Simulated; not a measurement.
# BaF2, a composed functional: a self-consistent calculation at fixed positions

Program: an electronic-structure code (development build), plane waves with its own PAW datasets. The cell is strained, with displaced atoms. It was generated, and needn't be a real material.

## Input

Lengths are in Å, energies in eV and positions fractional. Keys for the starting density, mixing and convergence are left out.

```yaml
crystal:
  lattice:
    - [-0.028505, 3.149077, 3.184732]
    - [3.123611, -0.016426, 3.172653]
    - [3.088255, 3.101642, 0.01893]
  atoms:
    - { symbol: Ba, position: [0.023004, 0.98944, 0.005348] }
    - { symbol: F, position: [0.255002, 0.255131, 0.243643] }
    - { symbol: F, position: [0.73879, 0.747797, 0.763161] }
kpoints:
  mp_grid: { grid: [5, 5, 5], shift: [0.0, 0.5, 0.5] }
magnetization:
  spin_polarized: false
scf:
  occupations: { method: fermi_dirac, width: 0.1098 }
  lower_state_search: "off"
hamiltonian:
  pseudopotentials: { kind: paw }
  xc: { exchange: { rpw86: 0.14, rpbe: 0.86 }, correlation: lyp }
basis:
  ecutwfc: 420
```

## Result

- Free energy: -7591.3460 eV per cell, -2530.4487 eV per atom (its zero depends on the PAW datasets)
- Energy extrapolated to zero smearing: -7591.3460 eV per cell
- Valence electrons: 24
- k-points at the start of the run: 63
- Spin: not polarised

Electrons near each atom are the smooth valence density's integral over a sphere (radii in Å: Ba 1.40, F 0.96). The spheres may overlap, only waves up to 11 Å⁻¹ are summed, and the values aren't ionic charges.

| Atom | Electrons |
|---|---|
| Ba 1 | 7.34 |
| F 2 | 6.70 |
| F 3 | 6.70 |

Long-wave Fourier components of the smooth valence density, as its integral over the cell times exp(-iG·r), in electrons:

| h k l | d, Å | Re | Im |
|---|---|---|---|
| 1 0 0 | 3.661 | 4.07 | -0.68 |
| 0 1 0 | 3.642 | 4.42 | 0.31 |
| 1 1 1 | 3.616 | 4.80 | -0.51 |
| 0 0 1 | 3.587 | 5.36 | -0.17 |
| 1 1 0 | 3.169 | -7.65 | -0.42 |
| 1 0 1 | 3.133 | -7.74 | -0.64 |
| 0 1 1 | 3.120 | -7.67 | 0.47 |
| 2 1 1 | 2.239 | 10.6 | -0.34 |
| 1 -1 0 | 2.234 | 10.5 | -0.08 |
| 1 2 1 | 2.226 | 10.5 | -0.25 |
| 1 0 -1 | 2.221 | 10.4 | 0.19 |
| 0 1 -1 | 2.217 | 10.4 | 0.26 |
| 1 1 2 | 2.188 | 10.2 | -0.50 |
| 2 1 0 | 1.914 | 1.67 | -0.13 |

This state isn't known to be the ground state.
